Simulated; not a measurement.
# LaBAl2Ru2, r2SCANh: a self-consistent calculation at fixed positions

Program: an electronic-structure code (development build), plane waves with its own PAW datasets. The cell is strained, with displaced atoms. It was generated, and needn't be a real material.

## Input

Lengths are in Å, energies in eV and positions fractional. Keys for the starting density, mixing and convergence are left out.

```yaml
crystal:
  lattice:
    - [4.295863, -0.000498, -0.000647]
    - [-0.000498, 4.295547, 2.0e-05]
    - [-0.000871, 2.7e-05, 5.77508]
  atoms:
    - { symbol: La, position: [0.009773, 0.988092, 0.501643] }
    - { symbol: B, position: [0.996381, 0.999001, 0.011625] }
    - { symbol: Al, position: [0.522681, 0.511177, 0.240573] }
    - { symbol: Al, position: [0.480153, 0.481666, 0.739194] }
    - { symbol: Ru, position: [0.008837, 0.494345, 0.018141] }
    - { symbol: Ru, position: [0.48999, 0.005732, 0.983576] }
kpoints:
  mp_grid: { grid: [3, 3, 2], shift: [0, 0, 0] }
magnetization:
  spin_polarized: false
scf:
  occupations: { method: fermi_dirac }
hamiltonian:
  pseudopotentials: { kind: paw }
  xc: r2scanh
basis:
  ecutwfc: 500
```

## Result

The hybrid ran on the mesh above. Its free energy and density were then corrected to a 4×4×3 mesh, by adding the change that an r2SCAN run showed between the two meshes.

- Free energy: -19285.9243 eV per cell, -3214.3207 eV per atom (its zero depends on the PAW datasets)
- Valence electrons: 52
- k-points at the start of the run: 10
- Spin: not polarised

Electrons near each atom are the smooth valence density's integral over a sphere (radii in Å: La 1.40, B 1.15, Al 1.40, Ru 1.40). The spheres may overlap, only waves up to 11 Å⁻¹ are summed, and the values aren't ionic charges.

| Atom | Electrons |
|---|---|
| La 1 | 8.13 |
| B 2 | 2.96 |
| Al 3 | 2.33 |
| Al 4 | 2.25 |
| Ru 5 | 15.37 |
| Ru 6 | 15.36 |

Long-wave Fourier components of the smooth valence density, as its integral over the cell times exp(-iG·r), in electrons:

| h k l | d, Å | Re | Im |
|---|---|---|---|
| 0 0 1 | 5.775 | 22.0 | -0.24 |
| 1 0 0 | 4.296 | 5.67 | -1.81 |
| 0 1 0 | 4.295 | 5.64 | -0.46 |
| 1 0 -1 | 3.447 | -3.50 | 1.54 |
| 0 1 1 | 3.447 | -3.09 | 1.21 |
| 0 1 -1 | 3.447 | -3.39 | -3.48 |
| 1 0 1 | 3.446 | -3.03 | -3.40 |
| 1 -1 0 | 3.038 | -13.1 | -0.64 |
| 1 1 0 | 3.037 | -13.2 | 0.04 |
| 0 0 2 | 2.888 | 22.0 | -0.57 |
| 1 -1 -1 | 2.689 | -19.3 | 0.32 |
| 1 -1 1 | 2.688 | -19.0 | 0.41 |
| 1 1 -1 | 2.688 | -19.2 | -0.13 |
| 1 1 1 | 2.688 | -19.4 | -0.04 |

This state isn't known to be the ground state.
